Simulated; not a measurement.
# PbO6MgSr2, LDA: a self-consistent calculation at fixed positions

Program: an electronic-structure code (development build), plane waves with its own PAW datasets. The cell is a known structure type with other elements put in, then strained and with its atoms displaced. It was generated, and needn't be a real material.

## Input

Lengths are in Å, energies in eV and positions fractional. Keys for the starting density, mixing and convergence are left out.

```yaml
crystal:
  lattice:
    - [-0.008788, 5.660717, -0.000532]
    - [5.659628, -0.008788, 0.087708]
    - [2.763048, 2.826342, -4.130004]
  atoms:
    - { symbol: Pb, position: [0.97436, 0.009643, 0.009435] }
    - { symbol: O, position: [0.250509, 0.24238, 0.99928] }
    - { symbol: O, position: [0.244363, 0.776176, 0.993904] }
    - { symbol: O, position: [0.773713, 0.754995, 0.987261] }
    - { symbol: O, position: [0.745868, 0.249192, 0.008298] }
    - { symbol: Mg, position: [0.488415, 0.501247, 0.006471] }
    - { symbol: O, position: [0.241755, 0.250325, 0.517297] }
    - { symbol: O, position: [0.745646, 0.744421, 0.493037] }
    - { symbol: Sr, position: [0.754166, 0.268776, 0.480298] }
    - { symbol: Sr, position: [0.264421, 0.739936, 0.487234] }
kpoints:
  mp_grid: { grid: [4, 4, 4], shift: [0.5, 0.5, 0.0] }
magnetization:
  spin_polarized: false
scf:
  occupations: { method: fermi_dirac }
  lower_state_search: "off"
hamiltonian:
  pseudopotentials: { kind: paw }
  xc: lda
basis:
  ecutwfc: 420
```

## Result

- Free energy: -23725.9714 eV per cell, -2372.5971 eV per atom (its zero depends on the PAW datasets)
- Energy extrapolated to zero smearing: -23725.8284 eV per cell
- Valence electrons: 80
- k-points at the start of the run: 32
- Spin: not polarised

Electrons near each atom are the smooth valence density's integral over a sphere (radii in Å: Pb 1.40, O 0.95, Mg 1.40, Sr 1.40). The spheres may overlap, only waves up to 11 Å⁻¹ are summed, and the values aren't ionic charges.

| Atom | Electrons |
|---|---|
| Pb 1 | 13.24 |
| O 2 | 5.62 |
| O 3 | 5.59 |
| O 4 | 5.67 |
| O 5 | 5.71 |
| Mg 6 | 9.67 |
| O 7 | 5.60 |
| O 8 | 5.62 |
| Sr 9 | 7.99 |
| Sr 10 | 7.99 |

Long-wave Fourier components of the smooth valence density, as its integral over the cell times exp(-iG·r), in electrons:

| h k l | d, Å | Re | Im |
|---|---|---|---|
| 0 1 0 | 4.750 | 1.87 | -0.60 |
| 1 0 1 | 4.685 | 4.27 | 0.82 |
| 1 0 0 | 4.684 | 2.37 | 1.02 |
| 0 1 1 | 4.618 | 4.25 | -0.81 |
| 0 0 1 | 4.172 | 15.5 | -1.48 |
| 1 -1 0 | 4.008 | 15.3 | 1.30 |
| 1 1 1 | 3.995 | 15.3 | 0.31 |
| 1 -1 1 | 2.922 | 14.2 | 0.89 |
| 1 1 0 | 2.917 | 14.2 | 0.09 |
| 1 -1 -1 | 2.860 | 13.5 | -0.95 |
| 1 1 2 | 2.855 | 14.0 | 0.17 |
| 2 0 1 | 2.830 | 13.6 | 3.31 |
| 0 2 1 | 2.829 | 13.7 | -0.33 |
| 0 1 -1 | 2.527 | 1.57 | -0.48 |

This state isn't known to be the ground state.
